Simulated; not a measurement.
# Ta4Te4Se4Ga, PBE: a self-consistent calculation at fixed positions

Program: an electronic-structure code (development build), plane waves with its own PAW datasets. The cell is a slab in vacuum. It was generated, and needn't be a real material.

## Input

Lengths are in Å, energies in eV and positions fractional. Keys for the starting density, mixing and convergence are left out.

```yaml
crystal:
  lattice:
    - [7.932017, 0.0, 0.0]
    - [3.904051, 6.904617, 0.0]
    - [0.0, 0.0, 13.744794]
  atoms:
    - { symbol: Ta, position: [0.88684, 0.858406, 0.410507] }
    - { symbol: Ta, position: [0.747209, 0.7524, 0.218308] }
    - { symbol: Ta, position: [0.847326, 0.528893, 0.397056] }
    - { symbol: Ta, position: [0.46507, 0.883425, 0.411556] }
    - { symbol: Te, position: [0.895007, 0.917525, 0.052271] }
    - { symbol: Te, position: [0.096253, 0.094276, 0.315617] }
    - { symbol: Te, position: [0.916809, 0.432532, 0.054142] }
    - { symbol: Te, position: [0.471516, 0.897512, 0.05616] }
    - { symbol: Se, position: [0.565557, 0.589876, 0.307987] }
    - { symbol: Se, position: [0.425284, 0.41701, 0.08689] }
    - { symbol: Se, position: [0.577858, 0.106011, 0.291922] }
    - { symbol: Se, position: [0.115599, 0.587612, 0.307492] }
    - { symbol: Ga, position: [0.079736, 0.104365, 0.12961] }
kpoints:
  mp_grid: { grid: [3, 3, 1], shift: [0.0, 0.0, 0.0] }
magnetization:
  spin_polarized: false
scf:
  occupations: { method: fermi_dirac }
  lower_state_search: "off"
hamiltonian:
  pseudopotentials: { kind: paw }
  xc: pbe
basis:
  ecutwfc: 420
```

## Result

- Free energy: -93301.7605 eV per cell, -7177.0585 eV per atom (its zero depends on the PAW datasets)
- Energy extrapolated to zero smearing: -93301.4839 eV per cell
- Valence electrons: 193
- k-points at the start of the run: 5
- Spin: not polarised

Electrons near each atom are the smooth valence density's integral over a sphere (radii in Å: Ta 1.40, Te 1.40, Se 1.40, Ga 1.40). The spheres may overlap, only waves up to 11 Å⁻¹ are summed, and the values aren't ionic charges.

| Atom | Electrons |
|---|---|
| Ta 1 | 11.00 |
| Ta 2 | 10.96 |
| Ta 3 | 11.20 |
| Ta 4 | 10.94 |
| Te 5 | 13.93 |
| Te 6 | 14.15 |
| Te 7 | 14.02 |
| Te 8 | 13.94 |
| Se 9 | 15.24 |
| Se 10 | 14.53 |
| Se 11 | 14.90 |
| Se 12 | 15.04 |
| Ga 13 | 12.00 |

Long-wave Fourier components of the smooth valence density, as its integral over the cell times exp(-iG·r), in electrons:

| h k l | d, Å | Re | Im |
|---|---|---|---|
| 0 0 1 | 13.745 | 16.2 | -125 |
| 1 0 0 | 6.905 | 6.69 | 21.1 |
| 0 1 0 | 6.905 | 10.1 | 23.1 |
| 0 0 2 | 6.872 | -2.98 | 12.2 |
| 1 1 0 | 6.851 | -22.4 | -10.9 |
| 1 0 1 | 6.170 | 12.4 | -5.35 |
| 1 0 -1 | 6.170 | -9.36 | -1.80 |
| 0 1 1 | 6.170 | 15.5 | -18.9 |
| 0 1 -1 | 6.170 | -10.3 | -11.1 |
| 1 1 1 | 6.132 | 1.10 | 13.3 |
| 1 1 -1 | 6.132 | 11.8 | -12.2 |
| 1 0 2 | 4.871 | -0.57 | 3.89 |
| 1 0 -2 | 4.871 | 13.1 | 4.19 |
| 0 1 2 | 4.871 | -12.8 | -0.66 |

This state isn't known to be the ground state.
